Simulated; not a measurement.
# Si2Ni2Tm2, PBE: a self-consistent calculation at fixed positions

Program: an electronic-structure code (development build), plane waves with its own PAW datasets. The cell is a known structure type with other elements put in, then strained and with its atoms displaced. It was generated, and needn't be a real material.

## Input

Lengths are in Å, energies in eV and positions fractional. Keys for the starting density, mixing and convergence are left out.

```yaml
crystal:
  lattice:
    - [2.05732, 3.551231, 0.064538]
    - [-1.967209, 3.499206, 0.026477]
    - [0.064879, 0.089573, 6.838594]
  atoms:
    - { symbol: Si, position: [0.348161, 0.293901, 0.748527] }
    - { symbol: Si, position: [0.669056, 0.649726, 0.265679] }
    - { symbol: Ni, position: [0.360053, 0.319405, 0.253346] }
    - { symbol: Ni, position: [0.652997, 0.657592, 0.748663] }
    - { symbol: Tm, position: [0.039136, 0.982595, 0.996715] }
    - { symbol: Tm, position: [0.003125, 0.986055, 0.503812] }
kpoints:
  mp_grid: { grid: [5, 5, 3], shift: [0.0, 0.5, 0.0] }
magnetization:
  spin_polarized: false
scf:
  occupations: { method: fermi_dirac }
  lower_state_search: "off"
hamiltonian:
  pseudopotentials: { kind: paw }
  xc: pbe
basis:
  ecutwfc: 420
```

## Result

- Free energy: -38777.3117 eV per cell, -6462.8853 eV per atom (its zero depends on the PAW datasets)
- Energy extrapolated to zero smearing: -38776.9447 eV per cell
- Valence electrons: 90
- k-points at the start of the run: 38
- Spin: not polarised

Electrons near each atom are the smooth valence density's integral over a sphere (radii in Å: Si 1.40, Ni 1.38, Tm 1.40). The spheres may overlap, only waves up to 11 Å⁻¹ are summed, and the values aren't ionic charges.

| Atom | Electrons |
|---|---|
| Si 1 | 3.66 |
| Si 2 | 3.61 |
| Ni 3 | 17.85 |
| Ni 4 | 17.92 |
| Tm 5 | 20.98 |
| Tm 6 | 21.01 |

Long-wave Fourier components of the smooth valence density, as the integral over the cell of the density times exp(-iG·r), in electrons:

| h k l | d, Å | Re | Im |
|---|---|---|---|
| 0 0 1 | 6.836 | -0.85 | 0.96 |
| 1 0 0 | 3.533 | 14.4 | -3.72 |
| 1 1 0 | 3.523 | 20.8 | -1.76 |
| 0 1 0 | 3.456 | 18.5 | 2.09 |
| 0 0 2 | 3.418 | 1.85 | 0.54 |
| 1 0 1 | 3.176 | -20.2 | -2.12 |
| 1 1 1 | 3.165 | 23.6 | -2.14 |
| 1 0 -1 | 3.102 | 19.7 | -5.06 |
| 1 1 -1 | 3.100 | -23.3 | -4.56 |
| 0 1 -1 | 3.088 | 22.3 | 1.06 |
| 0 1 1 | 3.080 | -21.8 | -0.21 |
| 1 0 2 | 2.493 | 43.5 | -4.65 |
| 1 1 2 | 2.485 | 37.6 | -0.86 |
| 0 1 -2 | 2.434 | 38.8 | 3.86 |

This state isn't known to be the ground state. Spin polarisation was switched off, and a magnetic state may lie much lower.
